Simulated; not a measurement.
# F6I2In4, a composed functional: a self-consistent calculation at fixed positions

Program: an electronic-structure code (development build), plane waves with its own PAW datasets. The cell is a known structure type with other elements put in, then strained and with its atoms displaced. It was generated, and needn't be a real material.

## Input

Lengths are in Å, energies in eV and positions fractional. Keys for the starting density, mixing and convergence are left out.

```yaml
crystal:
  lattice:
    - [0.127745, 4.302154, 0.057885]
    - [6.730383, -1.953775, 0.112411]
    - [-0.195563, -0.123688, -9.133504]
  atoms:
    - { symbol: F, position: [0.210601, 0.436961, 0.457775] }
    - { symbol: F, position: [0.790695, 0.587483, 0.963037] }
    - { symbol: F, position: [0.200638, 0.431603, 0.044822] }
    - { symbol: F, position: [0.788784, 0.610849, 0.5456] }
    - { symbol: I, position: [0.012307, 0.045279, 0.753967] }
    - { symbol: I, position: [0.990925, 0.98528, 0.250323] }
    - { symbol: F, position: [0.279524, 0.578047, 0.747238] }
    - { symbol: F, position: [0.682866, 0.413521, 0.240923] }
    - { symbol: In, position: [0.342781, 0.70792, 0.572121] }
    - { symbol: In, position: [0.649328, 0.28398, 0.063445] }
    - { symbol: In, position: [0.369417, 0.726409, 0.931913] }
    - { symbol: In, position: [0.627791, 0.272994, 0.446398] }
kpoints:
  mp_grid: { grid: [4, 3, 2], shift: [0.0, 0.5, 0.5] }
magnetization:
  spin_polarized: false
scf:
  occupations: { method: fermi_dirac }
  lower_state_search: "off"
hamiltonian:
  pseudopotentials: { kind: paw }
  xc: { exchange: rpw86, correlation: none }
basis:
  ecutwfc: 420
```

## Result

- Free energy: -42114.7232 eV per cell, -3509.5603 eV per atom (its zero depends on the PAW datasets)
- Energy extrapolated to zero smearing: -42114.6155 eV per cell
- Valence electrons: 128
- k-points at the start of the run: 12
- Spin: not polarised

Electrons near each atom are the smooth valence density's integral over a sphere (radii in Å: F 0.96, I 1.40, In 1.40). The spheres may overlap, only waves up to 11 Å⁻¹ are summed, and the values aren't ionic charges.

| Atom | Electrons |
|---|---|
| F 1 | 6.71 |
| F 2 | 6.68 |
| F 3 | 6.67 |
| F 4 | 6.69 |
| I 5 | 15.00 |
| I 6 | 15.02 |
| F 7 | 6.85 |
| F 8 | 6.81 |
| In 9 | 11.66 |
| In 10 | 11.63 |
| In 11 | 11.45 |
| In 12 | 11.28 |

Long-wave Fourier components of the smooth valence density, as its integral over the cell times exp(-iG·r), in electrons:

| h k l | d, Å | Re | Im |
|---|---|---|---|
| 0 0 1 | 9.125 | 0.58 | 1.37 |
| 0 1 0 | 6.781 | -13.8 | -0.91 |
| 0 1 -1 | 5.553 | 20.8 | 0.14 |
| 0 1 1 | 5.339 | -20.5 | -1.03 |
| 0 0 2 | 4.563 | 9.77 | -2.18 |
| 1 0 0 | 4.165 | 4.51 | -0.92 |
| 1 -1 0 | 4.029 | 4.55 | 2.52 |
| 0 1 -2 | 3.860 | -35.5 | -0.57 |
| 1 0 -1 | 3.843 | -17.2 | 1.25 |
| 1 0 1 | 3.737 | 17.9 | 2.43 |
| 0 1 2 | 3.716 | -35.0 | 5.55 |
| 1 -1 -1 | 3.701 | 18.0 | 1.50 |
| 1 -1 1 | 3.670 | -19.5 | -1.33 |
| 0 2 0 | 3.390 | 7.44 | -6.78 |

This state isn't known to be the ground state.
